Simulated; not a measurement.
# Al2HgSe4, PBE: a self-consistent calculation at fixed positions

Program: an electronic-structure code (development build), plane waves with its own PAW datasets. The cell is strained, with displaced atoms. It was generated, and needn't be a real material.

## Input

Lengths are in Å, energies in eV and positions fractional. Keys for the starting density, mixing and convergence are left out.

```yaml
crystal:
  lattice:
    - [0.05368, 5.612649, 0.116316]
    - [5.62421, 0.05368, -0.009636]
    - [2.84801, 2.723736, -5.276567]
  atoms:
    - { symbol: Al, position: [0.754347, 0.253798, 0.493099] }
    - { symbol: Hg, position: [0.002067, 0.000103, 0.004646] }
    - { symbol: Se, position: [0.40335, 0.413529, 0.72367] }
    - { symbol: Se, position: [0.582326, 0.124274, 0.277957] }
    - { symbol: Se, position: [0.86762, 0.866856, 0.721551] }
    - { symbol: Se, position: [0.133703, 0.605061, 0.276205] }
    - { symbol: Al, position: [0.506431, 0.494357, 0.990021] }
kpoints:
  mp_grid: { grid: [4, 4, 4], shift: [0.5, 0.5, 0.0] }
magnetization:
  spin_polarized: false
scf:
  occupations: { method: methfessel_paxton, width: 0.0315 }
  lower_state_search: "off"
hamiltonian:
  pseudopotentials: { kind: paw }
  xc: pbe
basis:
  ecutwfc: 420
```

## Result

- Free energy: -36769.0815 eV per cell, -5252.7259 eV per atom (its zero depends on the PAW datasets)
- Energy extrapolated to zero smearing: -36769.0815 eV per cell
- Valence electrons: 90
- k-points at the start of the run: 32
- Spin: not polarised

Electrons near each atom are the smooth valence density's integral over a sphere (radii in Å: Al 1.40, Hg 1.40, Se 1.40). The spheres may overlap, only waves up to 11 Å⁻¹ are summed, and the values aren't ionic charges.

| Atom | Electrons |
|---|---|
| Al 1 | 2.41 |
| Hg 2 | 18.69 |
| Se 3 | 15.23 |
| Se 4 | 15.24 |
| Se 5 | 15.22 |
| Se 6 | 15.19 |
| Al 7 | 2.46 |

Long-wave Fourier components of the smooth valence density, as its integral over the cell times exp(-iG·r), in electrons:

| h k l | d, Å | Re | Im |
|---|---|---|---|
| 0 0 1 | 5.327 | 7.38 | -0.45 |
| 1 0 0 | 5.049 | 10.3 | 0.29 |
| 0 1 1 | 4.981 | 11.1 | -0.90 |
| 0 1 0 | 4.965 | 11.3 | 0.26 |
| 1 0 1 | 4.880 | 10.1 | -1.56 |
| 1 1 1 | 4.010 | 15.8 | -0.79 |
| 1 -1 0 | 3.933 | 15.5 | -0.55 |
| 1 1 0 | 3.245 | 14.2 | 44.2 |
| 1 -1 -1 | 3.213 | 15.9 | -44.2 |
| 1 1 2 | 3.163 | 14.3 | -44.4 |
| 1 -1 1 | 3.117 | 12.3 | 43.1 |
| 1 0 -1 | 3.058 | 17.3 | -0.70 |
| 0 1 2 | 3.008 | 16.4 | -2.19 |
| 0 1 -1 | 2.997 | 15.7 | 1.57 |

This state isn't known to be the ground state.
